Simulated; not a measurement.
# Al15P16, PBEsol: a self-consistent calculation at fixed positions

Program: an electronic-structure code (development build), plane waves with its own PAW datasets. The cell is a crystal's, with a point defect. It was generated, and needn't be a real material.

## Input

Lengths are in Å, energies in eV and positions fractional. Keys for the starting density, mixing and convergence are left out.

```yaml
crystal:
  lattice:
    - [-5.4799296, 5.4799296, 5.4799296]
    - [5.4799296, -5.4799296, 5.4799296]
    - [5.4799296, 5.4799296, -5.4799296]
  atoms:
    - { symbol: Al, position: [0.0, 0.25, 0.75] }
    - { symbol: Al, position: [0.0, 0.5, 0.5] }
    - { symbol: Al, position: [0.0, 0.75, 0.25] }
    - { symbol: Al, position: [0.25, 0.0, 0.75] }
    - { symbol: Al, position: [0.25, 0.25, 0.5] }
    - { symbol: Al, position: [0.25, 0.5, 0.25] }
    - { symbol: Al, position: [0.25, 0.75, 0.0] }
    - { symbol: Al, position: [0.5, 0.0, 0.5] }
    - { symbol: Al, position: [0.5, 0.25, 0.25] }
    - { symbol: Al, position: [0.5, 0.5, 0.0] }
    - { symbol: Al, position: [0.5, 0.75, 0.75] }
    - { symbol: Al, position: [0.75, 0.0, 0.25] }
    - { symbol: Al, position: [0.75, 0.25, 0.0] }
    - { symbol: Al, position: [0.75, 0.5, 0.75] }
    - { symbol: Al, position: [0.75, 0.75, 0.5] }
    - { symbol: P, position: [0.25, 0.25, 0.25], spin: 0.25 }
    - { symbol: P, position: [0.25, 0.5, 0.0] }
    - { symbol: P, position: [0.25, 0.75, 0.75] }
    - { symbol: P, position: [0.25, 0.0, 0.5] }
    - { symbol: P, position: [0.5, 0.25, 0.0] }
    - { symbol: P, position: [0.5, 0.5, 0.75] }
    - { symbol: P, position: [0.5, 0.75, 0.5] }
    - { symbol: P, position: [0.5, 0.0, 0.25] }
    - { symbol: P, position: [0.75, 0.25, 0.75] }
    - { symbol: P, position: [0.75, 0.5, 0.5] }
    - { symbol: P, position: [0.75, 0.75, 0.25] }
    - { symbol: P, position: [0.75, 0.0, 0.0], spin: 0.25 }
    - { symbol: P, position: [0.0, 0.25, 0.5] }
    - { symbol: P, position: [0.0, 0.5, 0.25] }
    - { symbol: P, position: [0.0, 0.75, 0.0], spin: 0.25 }
    - { symbol: P, position: [0.0, 0.0, 0.75], spin: 0.25 }
kpoints:
  mp_grid: { grid: [3, 3, 3], shift: [0.5, 0.5, 0.5] }
magnetization:
  spin_polarized: true
scf:
  occupations: { method: fermi_dirac }
hamiltonian:
  pseudopotentials: { kind: paw }
  xc: pbesol
basis:
  ecutwfc: 420
total_charge: -2
```

## Result

- Free energy: -19712.1633 eV per cell, -635.8762 eV per atom (its zero depends on the PAW datasets)
- Energy extrapolated to zero smearing: -19712.0520 eV per cell
- Valence electrons: 127
- k-points at the start of the run: 4
- Spin: collinear, with every site's spin moment under 0.01 μB

Electrons near each atom are the smooth valence density's integral over a sphere (radii in Å: Al 1.40, P 1.39). The spheres may overlap, only waves up to 11 Å⁻¹ are summed, and the values aren't ionic charges.

| Atom | Electrons |
|---|---|
| Al 1 | 2.33 |
| Al 2 | 2.34 |
| Al 3 | 2.33 |
| Al 4 | 2.33 |
| Al 5 | 2.33 |
| Al 6 | 2.33 |
| Al 7 | 2.33 |
| Al 8 | 2.34 |
| Al 9 | 2.33 |
| Al 10 | 2.34 |
| Al 11 | 2.33 |
| Al 12 | 2.33 |
| Al 13 | 2.33 |
| Al 14 | 2.33 |
| Al 15 | 2.33 |
| P 16 | 4.56 |
| P 17 | 4.77 |
| P 18 | 4.77 |
| P 19 | 4.77 |
| P 20 | 4.77 |
| P 21 | 4.77 |
| P 22 | 4.77 |
| P 23 | 4.77 |
| P 24 | 4.77 |
| P 25 | 4.77 |
| P 26 | 4.77 |
| P 27 | 4.56 |
| P 28 | 4.77 |
| P 29 | 4.77 |
| P 30 | 4.56 |
| P 31 | 4.56 |

Long-wave Fourier components of the smooth valence density, as its integral over the cell times exp(-iG·r), in electrons:

| h k l | d, Å | Re | Im |
|---|---|---|---|
| 0 0 1 | 7.750 | -2.15 | 0.00 |
| 0 1 0 | 7.750 | -2.15 | 0.00 |
| 0 1 -1 | 7.750 | -2.15 | 0.00 |
| 1 0 0 | 7.750 | -2.15 | 0.00 |
| 1 0 -1 | 7.750 | -2.15 | 0.00 |
| 1 -1 0 | 7.750 | -2.15 | 0.00 |
| 1 1 -1 | 5.480 | -1.77 | 0.00 |
| 1 -1 1 | 5.480 | -1.77 | 0.00 |
| 1 -1 -1 | 5.480 | -1.77 | 0.00 |
| 0 1 1 | 4.474 | -1.31 | 0.14 |
| 0 1 -2 | 4.474 | -1.31 | 0.14 |
| 0 2 -1 | 4.474 | -1.31 | -0.14 |
| 1 0 1 | 4.474 | -1.31 | 0.14 |
| 1 0 -2 | 4.474 | -1.31 | 0.14 |

This state isn't known to be the ground state.
